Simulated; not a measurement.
# In2V2O8, PBE +U: a self-consistent calculation at fixed positions

Program: an electronic-structure code (development build), plane waves with its own PAW datasets. The cell matches entry 4336635 of the Crystallography Open Database, at 0.980 times its volume per atom.

## Input

Lengths are in Å, energies in eV and positions fractional. Keys for the starting density, mixing and convergence are left out.

```yaml
crystal:
  lattice:
    - [2.84933028, 4.21688964, 0.0]
    - [2.84933028, -4.21688964, 0.0]
    - [0.0, 0.0, -6.53687415]
  atoms:
    - { symbol: In, position: [0.0, 0.0, 0.0] }
    - { symbol: In, position: [0.0, 0.0, 0.5] }
    - { symbol: V, position: [0.3617, 0.6383, 0.75], spin: 2.0 }
    - { symbol: V, position: [0.6383, 0.3617, 0.25], spin: 2.0 }
    - { symbol: O, position: [0.7399, 0.7737, 0.75] }
    - { symbol: O, position: [0.2601, 0.2263, 0.25] }
    - { symbol: O, position: [0.7737, 0.7399, 0.25] }
    - { symbol: O, position: [0.2263, 0.2601, 0.75] }
    - { symbol: O, position: [0.7492, 0.2508, 0.0427] }
    - { symbol: O, position: [0.2508, 0.7492, 0.5427] }
    - { symbol: O, position: [0.2508, 0.7492, 0.9573] }
    - { symbol: O, position: [0.7492, 0.2508, 0.4573] }
kpoints:
  mp_grid: { grid: [4, 4, 3], shift: [0.0, 0.0, 0.5] }
magnetization:
  spin_polarized: true
scf:
  occupations: { method: fermi_dirac }
  lower_state_search: "off"
hamiltonian:
  pseudopotentials: { kind: paw }
  xc: pbe
  hubbard: { projectors: atomic, sites: [{ species: V, l: d, u_eff: 5.93 }] }
basis:
  ecutwfc: 420
```

## Result

- Free energy: -21549.9175 eV per cell, -1795.8265 eV per atom (its zero depends on the PAW datasets)
- Energy extrapolated to zero smearing: -21549.9175 eV per cell
- Valence electrons: 100
- k-points at the start of the run: 14
- Spin: collinear, with every site's spin moment under 0.01 μB

Electrons near each atom are the smooth valence density's integral over a sphere (radii in Å: In 1.40, V 1.40, O 0.95). The spheres may overlap, only waves up to 11 Å⁻¹ are summed, and the values aren't ionic charges.

| Atom | Electrons |
|---|---|
| In 1 | 11.67 |
| In 2 | 11.67 |
| V 3 | 14.81 |
| V 4 | 14.81 |
| O 5 | 5.75 |
| O 6 | 5.75 |
| O 7 | 5.75 |
| O 8 | 5.75 |
| O 9 | 5.75 |
| O 10 | 5.75 |
| O 11 | 5.75 |
| O 12 | 5.75 |

Long-wave Fourier components of the smooth valence density, as its integral over the cell times exp(-iG·r), in electrons:

| h k l | d, Å | Re | Im |
|---|---|---|---|
| 0 1 0 | 4.722 | 7.30 | 0.00 |
| 1 0 0 | 4.722 | 7.30 | 0.00 |
| 1 -1 0 | 4.217 | 14.9 | 0.00 |
| 0 1 1 | 3.828 | -19.6 | 0.00 |
| 0 1 -1 | 3.828 | 19.6 | 0.00 |
| 1 0 1 | 3.828 | 19.6 | 0.00 |
| 1 0 -1 | 3.828 | -19.6 | 0.00 |
| 1 -1 1 | 3.543 | -21.9 | 0.00 |
| 1 -1 -1 | 3.543 | 21.9 | 0.00 |
| 0 0 2 | 3.268 | -4.11 | 0.00 |
| 1 1 0 | 2.849 | 30.0 | 0.00 |
| 0 1 2 | 2.687 | 22.6 | 0.00 |
| 0 1 -2 | 2.687 | 22.6 | 0.00 |
| 1 0 2 | 2.687 | 22.6 | 0.00 |

This state isn't known to be the ground state.
